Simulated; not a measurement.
# Rb2PbCl6, BLYP: a self-consistent calculation at fixed positions

Program: an electronic-structure code (development build), plane waves with its own PAW datasets. The cell is strained, with displaced atoms. It was generated, and needn't be a real material.

## Input

Lengths are in Å, energies in eV and positions fractional. Keys for the starting density, mixing and convergence are left out.

```yaml
crystal:
  lattice:
    - [-0.014031, 5.283038, 5.157354]
    - [4.926385, 0.201013, 4.942309]
    - [5.09969, 5.241298, 0.027708]
  atoms:
    - { symbol: Rb, position: [0.243921, 0.233158, 0.247982] }
    - { symbol: Rb, position: [0.77322, 0.734855, 0.730581] }
    - { symbol: Pb, position: [0.971735, 0.005844, 0.00269] }
    - { symbol: Cl, position: [0.790242, 0.224906, 0.23891] }
    - { symbol: Cl, position: [0.241595, 0.741713, 0.234251] }
    - { symbol: Cl, position: [0.19887, 0.746296, 0.790349] }
    - { symbol: Cl, position: [0.772814, 0.257262, 0.747222] }
    - { symbol: Cl, position: [0.230514, 0.245748, 0.761167] }
    - { symbol: Cl, position: [0.775763, 0.754427, 0.225527] }
kpoints:
  mp_grid: { grid: [3, 3, 3], shift: [0.0, 0.5, 0.5] }
magnetization:
  spin_polarized: false
scf:
  occupations: { method: fermi_dirac }
  lower_state_search: "off"
hamiltonian:
  pseudopotentials: { kind: paw }
  xc: blyp
basis:
  ecutwfc: 420
```

## Result

- Free energy: -25011.2025 eV per cell, -2779.0225 eV per atom (its zero depends on the PAW datasets)
- Energy extrapolated to zero smearing: -25011.2025 eV per cell
- Valence electrons: 74
- k-points at the start of the run: 14
- Spin: not polarised

Electrons near each atom are the smooth valence density's integral over a sphere (radii in Å: Rb 1.40, Pb 1.40, Cl 1.28). The spheres may overlap, only waves up to 11 Å⁻¹ are summed, and the values aren't ionic charges.

| Atom | Electrons |
|---|---|
| Rb 1 | 7.43 |
| Rb 2 | 7.44 |
| Pb 3 | 12.40 |
| Cl 4 | 6.30 |
| Cl 5 | 6.23 |
| Cl 6 | 6.29 |
| Cl 7 | 6.29 |
| Cl 8 | 6.23 |
| Cl 9 | 6.35 |

Long-wave Fourier components of the smooth valence density, as the integral over the cell of the density times exp(-iG·r), in electrons:

| h k l | d, Å | Re | Im |
|---|---|---|---|
| 1 0 0 | 5.958 | 18.7 | 1.79 |
| 1 1 1 | 5.931 | 12.9 | 1.24 |
| 0 0 1 | 5.895 | 14.3 | -0.32 |
| 0 1 0 | 5.629 | 11.7 | -0.28 |
| 1 0 1 | 5.155 | 8.64 | 1.02 |
| 1 1 0 | 5.029 | 8.41 | 2.01 |
| 0 1 1 | 5.016 | 9.15 | -1.58 |
| 2 1 1 | 3.690 | 9.68 | 4.06 |
| 1 1 2 | 3.655 | 10.2 | 3.25 |
| 1 0 -1 | 3.621 | 11.0 | -0.92 |
| 1 -1 0 | 3.538 | 10.1 | 1.02 |
| 0 1 -1 | 3.516 | 9.68 | 2.52 |
| 1 2 1 | 3.485 | 9.33 | 1.78 |
| 2 1 2 | 3.154 | 5.01 | 2.27 |

This state isn't known to be the ground state.
